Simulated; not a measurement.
# O4La4S2, revPBE: a self-consistent calculation at fixed positions

Program: an electronic-structure code (development build), plane waves with its own PAW datasets. The cell is strained, with displaced atoms. It was generated, and needn't be a real material.

## Input

Lengths are in Å, energies in eV and positions fractional. Keys for the starting density, mixing and convergence are left out.

```yaml
crystal:
  lattice:
    - [6.181546, 3.389524, -0.117937]
    - [-2.043616, 3.360253, -0.026538]
    - [4.034263, -0.083097, 6.751876]
  atoms:
    - { symbol: O, position: [0.039406, 0.319553, 0.611674] }
    - { symbol: O, position: [0.534298, 0.81116, 0.62317] }
    - { symbol: O, position: [0.472992, 0.171941, 0.379771] }
    - { symbol: O, position: [0.9937, 0.693386, 0.352076] }
    - { symbol: La, position: [0.203452, 0.140162, 0.267116] }
    - { symbol: La, position: [0.706668, 0.616927, 0.254744] }
    - { symbol: La, position: [0.300956, 0.348115, 0.718122] }
    - { symbol: La, position: [0.821474, 0.86609, 0.702987] }
    - { symbol: S, position: [0.994112, 0.004716, 0.011184] }
    - { symbol: S, position: [0.496338, 0.518441, 0.006347] }
kpoints:
  mp_grid: { grid: [3, 5, 3], shift: [0.0, 0.0, 0.0] }
magnetization:
  spin_polarized: false
scf:
  occupations: { method: fermi_dirac, width: 0.0973 }
  lower_state_search: "off"
hamiltonian:
  pseudopotentials: { kind: paw }
  xc: revpbe
basis:
  ecutwfc: 420
```

## Result

- Free energy: -29132.4068 eV per cell, -2913.2407 eV per atom (its zero depends on the PAW datasets)
- Energy extrapolated to zero smearing: -29132.4068 eV per cell
- Valence electrons: 80
- k-points at the start of the run: 23
- Spin: not polarised

Electrons near each atom are the smooth valence density's integral over a sphere (radii in Å: O 0.95, La 1.40, S 1.32). The spheres may overlap, only waves up to 11 Å⁻¹ are summed, and the values aren't ionic charges.

| Atom | Electrons |
|---|---|
| O 1 | 5.73 |
| O 2 | 5.67 |
| O 3 | 5.70 |
| O 4 | 5.71 |
| La 5 | 8.36 |
| La 6 | 8.27 |
| La 7 | 8.31 |
| La 8 | 8.30 |
| S 9 | 5.50 |
| S 10 | 5.46 |

Long-wave Fourier components of the smooth valence density, as the integral over the cell of the density times exp(-iG·r), in electrons:

| h k l | d, Å | Re | Im |
|---|---|---|---|
| 0 0 1 | 6.794 | -11.2 | -1.95 |
| 1 0 0 | 6.340 | 1.14 | -1.23 |
| 1 0 1 | 6.165 | -0.06 | 0.36 |
| 1 0 -1 | 3.870 | -0.13 | 1.32 |
| 0 1 -1 | 3.789 | -1.48 | 0.34 |
| 0 1 0 | 3.760 | 0.32 | -0.26 |
| 1 0 2 | 3.751 | 0.55 | -0.29 |
| 2 0 1 | 3.520 | -11.8 | 0.88 |
| 1 -1 1 | 3.498 | -14.1 | 0.55 |
| 0 0 2 | 3.397 | -12.0 | -4.16 |
| 1 1 0 | 3.366 | -14.0 | 0.30 |
| 2 0 0 | 3.170 | 9.97 | -0.55 |
| 1 -1 0 | 3.116 | 17.2 | -0.59 |
| 1 -1 2 | 3.105 | 10.8 | -0.47 |

This state isn't known to be the ground state.
